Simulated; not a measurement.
# Li2B2H8S2GdK, PBE: a self-consistent calculation at fixed positions

Program: an electronic-structure code (development build), plane waves with its own PAW datasets. The cell is a stack of two films. It was generated, and needn't be a real material.

## Input

Lengths are in Å, energies in eV and positions fractional. Keys for the starting density, mixing and convergence are left out.

```yaml
crystal:
  lattice:
    - [4.263681, 0.016113, -0.020994]
    - [0.028228, 7.665255, 0.085397]
    - [-0.03811, 0.088484, 7.869993]
  atoms:
    - { symbol: Li, position: [0.758164, 0.840014, 0.323697] }
    - { symbol: Li, position: [0.25066, 0.336223, 0.161938] }
    - { symbol: B, position: [0.752938, 0.415487, 0.320451] }
    - { symbol: B, position: [0.267294, 0.921179, 0.163782] }
    - { symbol: H, position: [0.75641, 0.257996, 0.323825] }
    - { symbol: H, position: [0.249062, 0.753863, 0.163182] }
    - { symbol: H, position: [0.75893, 0.465084, 0.199744] }
    - { symbol: H, position: [0.059868, 0.9654, 0.09613] }
    - { symbol: H, position: [0.55452, 0.469216, 0.386918] }
    - { symbol: H, position: [0.250265, 0.964807, 0.285755] }
    - { symbol: H, position: [0.944933, 0.471584, 0.384651] }
    - { symbol: H, position: [0.445115, 0.970277, 0.097363] }
    - { symbol: S, position: [0.68665, 0.226032, 0.60598] }
    - { symbol: S, position: [0.193311, 0.811761, 0.631623] }
    - { symbol: Gd, position: [0.699843, 0.95219, 0.842687] }
    - { symbol: K, position: [0.19253, 0.449543, 0.839978] }
kpoints:
  mp_grid: { grid: [4, 3, 3], shift: [0.5, 0.5, 0.0] }
magnetization:
  spin_polarized: false
scf:
  occupations: { method: fermi_dirac }
  lower_state_search: "off"
hamiltonian:
  pseudopotentials: { kind: paw }
  xc: pbe
basis:
  ecutwfc: 420
```

## Result

- Free energy: -13516.7524 eV per cell, -844.7970 eV per atom (its zero depends on the PAW datasets)
- Energy extrapolated to zero smearing: -13516.2898 eV per cell
- Valence electrons: 59
- k-points at the start of the run: 18
- Spin: not polarised

Electrons near each atom are the smooth valence density's integral over a sphere (radii in Å: Li 1.40, B 1.15, H 0.66, S 1.32, Gd 1.40, K 1.40). The spheres may overlap, only waves up to 11 Å⁻¹ are summed, and the values aren't ionic charges.

| Atom | Electrons |
|---|---|
| Li 1 | 2.25 |
| Li 2 | 2.30 |
| B 3 | 4.21 |
| B 4 | 4.20 |
| H 5 | 0.77 |
| H 6 | 0.72 |
| H 7 | 0.94 |
| H 8 | 0.89 |
| H 9 | 0.87 |
| H 10 | 0.93 |
| H 11 | 0.89 |
| H 12 | 0.98 |
| S 13 | 5.10 |
| S 14 | 5.17 |
| Gd 15 | 15.75 |
| K 16 | 7.83 |

Long-wave Fourier components of the smooth valence density, as its integral over the cell times exp(-iG·r), in electrons:

| h k l | d, Å | Re | Im |
|---|---|---|---|
| 0 0 1 | 7.868 | 5.55 | 12.6 |
| 0 1 0 | 7.664 | 10.8 | 1.84 |
| 0 1 1 | 5.553 | 3.32 | 10.6 |
| 0 1 -1 | 5.429 | 7.68 | -5.55 |
| 1 0 0 | 4.263 | -1.99 | 6.43 |
| 0 0 2 | 3.934 | -13.3 | 9.05 |
| 0 2 0 | 3.832 | 12.2 | 21.2 |
| 1 0 -1 | 3.764 | 3.48 | -0.35 |
| 1 1 0 | 3.738 | -3.46 | 12.3 |
| 1 0 1 | 3.733 | -5.31 | -3.03 |
| 1 -1 0 | 3.714 | -7.70 | 10.8 |
| 0 1 2 | 3.532 | -2.99 | -0.90 |
| 0 2 1 | 3.476 | 9.70 | 11.2 |
| 0 1 -2 | 3.468 | -0.50 | -1.89 |

This state isn't known to be the ground state.
